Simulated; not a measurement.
# Rb2Pa2F12, a composed functional: a self-consistent calculation at fixed positions

Program: an electronic-structure code (development build), plane waves with its own PAW datasets. The cell is strained, with displaced atoms. It was generated, and needn't be a real material.

## Input

Lengths are in Å, energies in eV and positions fractional. Keys for the starting density, mixing and convergence are left out.

```yaml
crystal:
  lattice:
    - [3.984962, 5.819173, 0.108561]
    - [4.009218, -5.835407, 0.006417]
    - [-0.083727, -0.049784, -5.914333]
  atoms:
    - { symbol: Rb, position: [0.248474, 0.746386, 0.536412] }
    - { symbol: Rb, position: [0.753674, 0.249454, 0.450403] }
    - { symbol: Pa, position: [0.495983, 0.994642, 0.010625] }
    - { symbol: Pa, position: [0.992111, 0.502065, 0.000785] }
    - { symbol: F, position: [0.431929, 0.572398, 0.849899] }
    - { symbol: F, position: [0.071363, 0.930262, 0.845906] }
    - { symbol: F, position: [0.580963, 0.431087, 0.141021] }
    - { symbol: F, position: [0.931988, 0.074157, 0.140472] }
    - { symbol: F, position: [0.673268, 0.923881, 0.741753] }
    - { symbol: F, position: [0.824781, 0.569341, 0.753402] }
    - { symbol: F, position: [0.923374, 0.684808, 0.240899] }
    - { symbol: F, position: [0.573245, 0.814399, 0.251604] }
    - { symbol: F, position: [0.30974, 0.079238, 0.242893] }
    - { symbol: F, position: [0.184548, 0.426042, 0.244775] }
    - { symbol: F, position: [0.078194, 0.305509, 0.754135] }
    - { symbol: F, position: [0.43557, 0.186475, 0.765623] }
kpoints:
  mp_grid: { grid: [3, 3, 3], shift: [0.0, 0.0, 0.0] }
magnetization:
  spin_polarized: false
scf:
  occupations: { method: gaussian, width: 0.2111 }
  lower_state_search: "off"
hamiltonian:
  pseudopotentials: { kind: paw }
  xc: { exchange: r2scan, correlation: pbesol }
basis:
  ecutwfc: 500
```

## Result

- Free energy: -43662.6549 eV per cell, -2728.9159 eV per atom (its zero depends on the PAW datasets)
- Energy extrapolated to zero smearing: -43662.6545 eV per cell
- Valence electrons: 128
- k-points at the start of the run: 14
- Spin: not polarised

Electrons near each atom are the smooth valence density's integral over a sphere (radii in Å: Rb 1.40, Pa 1.40, F 0.96). The spheres may overlap, only waves up to 11 Å⁻¹ are summed, and the values aren't ionic charges.

| Atom | Electrons |
|---|---|
| Rb 1 | 7.52 |
| Rb 2 | 7.52 |
| Pa 3 | 9.60 |
| Pa 4 | 9.69 |
| F 5 | 6.61 |
| F 6 | 6.61 |
| F 7 | 6.62 |
| F 8 | 6.61 |
| F 9 | 6.69 |
| F 10 | 6.75 |
| F 11 | 6.72 |
| F 12 | 6.71 |
| F 13 | 6.69 |
| F 14 | 6.70 |
| F 15 | 6.67 |
| F 16 | 6.70 |

Long-wave Fourier components of the smooth valence density, as the integral over the cell of the density times exp(-iG·r), in electrons:

| h k l | d, Å | Re | Im |
|---|---|---|---|
| 0 1 0 | 6.604 | -0.10 | -0.09 |
| 1 0 0 | 6.577 | 0.26 | 0.36 |
| 0 0 1 | 5.912 | 22.7 | -0.61 |
| 1 -1 0 | 5.827 | -12.3 | -0.34 |
| 1 0 -1 | 4.471 | -0.51 | 0.18 |
| 0 1 -1 | 4.436 | -0.23 | -0.94 |
| 0 1 1 | 4.375 | -0.55 | -0.86 |
| 1 0 1 | 4.326 | 0.43 | -0.08 |
| 1 -1 -1 | 4.186 | 6.70 | -2.40 |
| 1 -1 1 | 4.114 | 6.63 | -1.63 |
| 1 1 0 | 3.996 | -15.3 | -1.74 |
| 1 -2 0 | 3.500 | 0.72 | 1.98 |
| 2 -1 0 | 3.487 | 1.48 | -2.42 |
| 1 1 -1 | 3.355 | -6.57 | -1.42 |

This state isn't known to be the ground state.
